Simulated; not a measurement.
# Pb2Bi2O4Cl2, a composed functional: a self-consistent calculation at fixed positions

Program: an electronic-structure code (development build), plane waves with its own PAW datasets. The cell is a crystal's, with a point defect. It was generated, and needn't be a real material.

## Input

Lengths are in Å, energies in eV and positions fractional. Keys for the starting density, mixing and convergence are left out.

```yaml
crystal:
  lattice:
    - [-5.533789, 0.043794, 0.117749]
    - [0.043389, -5.47856, 0.046169]
    - [2.636893, -0.073345, 6.283996]
  atoms:
    - { symbol: Pb, position: [0.38087, 0.720851, 0.769417] }
    - { symbol: Pb, position: [0.595909, 0.265398, 0.211346] }
    - { symbol: Bi, position: [0.0956, 0.754304, 0.192715] }
    - { symbol: Bi, position: [0.908242, 0.252899, 0.827644] }
    - { symbol: O, position: [0.751065, 0.743416, 0.504571] }
    - { symbol: Cl, position: [0.276894, 0.251208, 0.509943] }
    - { symbol: O, position: [0.761419, 0.005116, 0.002884] }
    - { symbol: O, position: [0.26474, 0.501495, 0.97978] }
    - { symbol: O, position: [0.259767, 0.009977, 0.01247] }
    - { symbol: Cl, position: [0.739321, 0.504939, 0.00511] }
kpoints:
  mp_grid: { grid: [3, 2, 2], shift: [0, 0, 0] }
magnetization:
  spin_polarized: false
scf:
  occupations: { method: gaussian, width: 0.0312 }
hamiltonian:
  pseudopotentials: { kind: paw }
  xc: { exchange: pbe, correlation: pbe, exx: { coeff: 0.25 } }
basis:
  ecutwfc: 420
```

## Result

The hybrid ran on the mesh above. Its free energy and density were then corrected to a 4×4×3 mesh, by adding the change that a PBE run showed between the two meshes.

- Free energy: -53029.8484 eV per cell, -5302.9848 eV per atom (its zero depends on the PAW datasets)
- Valence electrons: 96
- k-points at the start of the run: 8
- Spin: not polarised

Electrons near each atom are the smooth valence density's integral over a sphere (radii in Å: Pb 1.40, Bi 1.40, O 0.95, Cl 1.28). The spheres may overlap, only waves up to 11 Å⁻¹ are summed, and the values aren't ionic charges.

| Atom | Electrons |
|---|---|
| Pb 1 | 12.02 |
| Pb 2 | 12.10 |
| Bi 3 | 12.65 |
| Bi 4 | 12.82 |
| O 5 | 5.38 |
| Cl 6 | 6.21 |
| O 7 | 5.70 |
| O 8 | 5.74 |
| O 9 | 5.66 |
| Cl 10 | 6.88 |

Long-wave Fourier components of the smooth valence density, as the integral over the cell of the density times exp(-iG·r), in electrons:

| h k l | d, Å | Re | Im |
|---|---|---|---|
| 0 0 1 | 6.338 | 25.3 | 0.15 |
| 0 1 0 | 5.478 | -3.21 | -0.39 |
| 1 0 0 | 5.148 | 0.45 | -1.24 |
| 1 0 -1 | 4.992 | 2.32 | 0.37 |
| 0 1 1 | 4.180 | 0.21 | -5.41 |
| 0 1 -1 | 4.110 | 0.57 | -0.89 |
| 1 -1 0 | 3.767 | -9.08 | -0.71 |
| 1 1 0 | 3.736 | 14.5 | 2.39 |
| 1 -1 -1 | 3.730 | 16.1 | 1.49 |
| 1 1 -1 | 3.651 | -8.34 | -0.40 |
| 1 0 1 | 3.428 | 5.67 | -0.38 |
| 1 0 -2 | 3.291 | 4.11 | -0.50 |
| 0 0 2 | 3.169 | 0.69 | -1.09 |
| 1 1 1 | 2.910 | 33.7 | 0.90 |

This state isn't known to be the ground state.
